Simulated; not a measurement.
# Ce4As4Rh4, PBE: a self-consistent calculation at fixed positions

Program: an electronic-structure code (development build), plane waves with its own PAW datasets. The cell is strained, with displaced atoms. It was generated, and needn't be a real material.

## Input

Lengths are in Å, energies in eV and positions fractional. Keys for the starting density, mixing and convergence are left out.

```yaml
crystal:
  lattice:
    - [7.735564, 0.002904, -0.018677]
    - [0.00166, 4.432218, 0.001378]
    - [-0.018257, 0.002356, 7.566355]
  atoms:
    - { symbol: Ce, position: [0.006884, 0.252449, 0.70172] }
    - { symbol: Ce, position: [0.482, 0.738021, 0.181566] }
    - { symbol: Ce, position: [0.517624, 0.265055, 0.797529] }
    - { symbol: Ce, position: [0.995353, 0.757879, 0.278378] }
    - { symbol: As, position: [0.262344, 0.302531, 0.119879] }
    - { symbol: As, position: [0.27473, 0.763916, 0.589518] }
    - { symbol: As, position: [0.733521, 0.307857, 0.429336] }
    - { symbol: As, position: [0.734051, 0.719267, 0.91542] }
    - { symbol: Rh, position: [0.284957, 0.161756, 0.406478] }
    - { symbol: Rh, position: [0.216734, 0.748798, 0.909097] }
    - { symbol: Rh, position: [0.780264, 0.274762, 0.088201] }
    - { symbol: Rh, position: [0.749056, 0.783503, 0.564399] }
kpoints:
  mp_grid: { grid: [3, 4, 3], shift: [0.0, 0.5, 0.5] }
magnetization:
  spin_polarized: false
scf:
  occupations: { method: fermi_dirac }
  lower_state_search: "off"
hamiltonian:
  pseudopotentials: { kind: paw }
  xc: pbe
basis:
  ecutwfc: 420
```

## Result

- Free energy: -71348.9125 eV per cell, -5945.7427 eV per atom (its zero depends on the PAW datasets)
- Energy extrapolated to zero smearing: -71348.6218 eV per cell
- Valence electrons: 176
- k-points at the start of the run: 18
- Spin: not polarised

Electrons near each atom are the smooth valence density's integral over a sphere (radii in Å: Ce 1.40, As 1.40, Rh 1.40). The spheres may overlap, only waves up to 11 Å⁻¹ are summed, and the values aren't ionic charges.

| Atom | Electrons |
|---|---|
| Ce 1 | 9.30 |
| Ce 2 | 9.47 |
| Ce 3 | 9.36 |
| Ce 4 | 9.33 |
| As 5 | 14.49 |
| As 6 | 14.38 |
| As 7 | 14.33 |
| As 8 | 14.35 |
| Rh 9 | 16.56 |
| Rh 10 | 16.26 |
| Rh 11 | 16.30 |
| Rh 12 | 16.37 |

Long-wave Fourier components of the smooth valence density, as its integral over the cell times exp(-iG·r), in electrons:

| h k l | d, Å | Re | Im |
|---|---|---|---|
| 1 0 0 | 7.736 | -3.29 | 0.33 |
| 0 0 1 | 7.566 | -0.75 | -3.18 |
| 1 0 -1 | 5.422 | 1.00 | -1.37 |
| 1 0 1 | 5.396 | -4.19 | 0.22 |
| 0 1 0 | 4.432 | -2.87 | 3.17 |
| 2 0 0 | 3.868 | -67.5 | 5.36 |
| 1 1 0 | 3.847 | 3.00 | -7.76 |
| 1 -1 0 | 3.844 | -2.44 | -10.9 |
| 0 1 1 | 3.825 | -36.1 | 2.47 |
| 0 1 -1 | 3.823 | 12.0 | -0.56 |
| 0 0 2 | 3.783 | 22.6 | -2.85 |
| 2 0 -1 | 3.451 | -6.55 | -7.96 |
| 2 0 1 | 3.437 | 14.3 | -3.29 |
| 1 1 -1 | 3.432 | 6.66 | 0.49 |

This state isn't known to be the ground state.
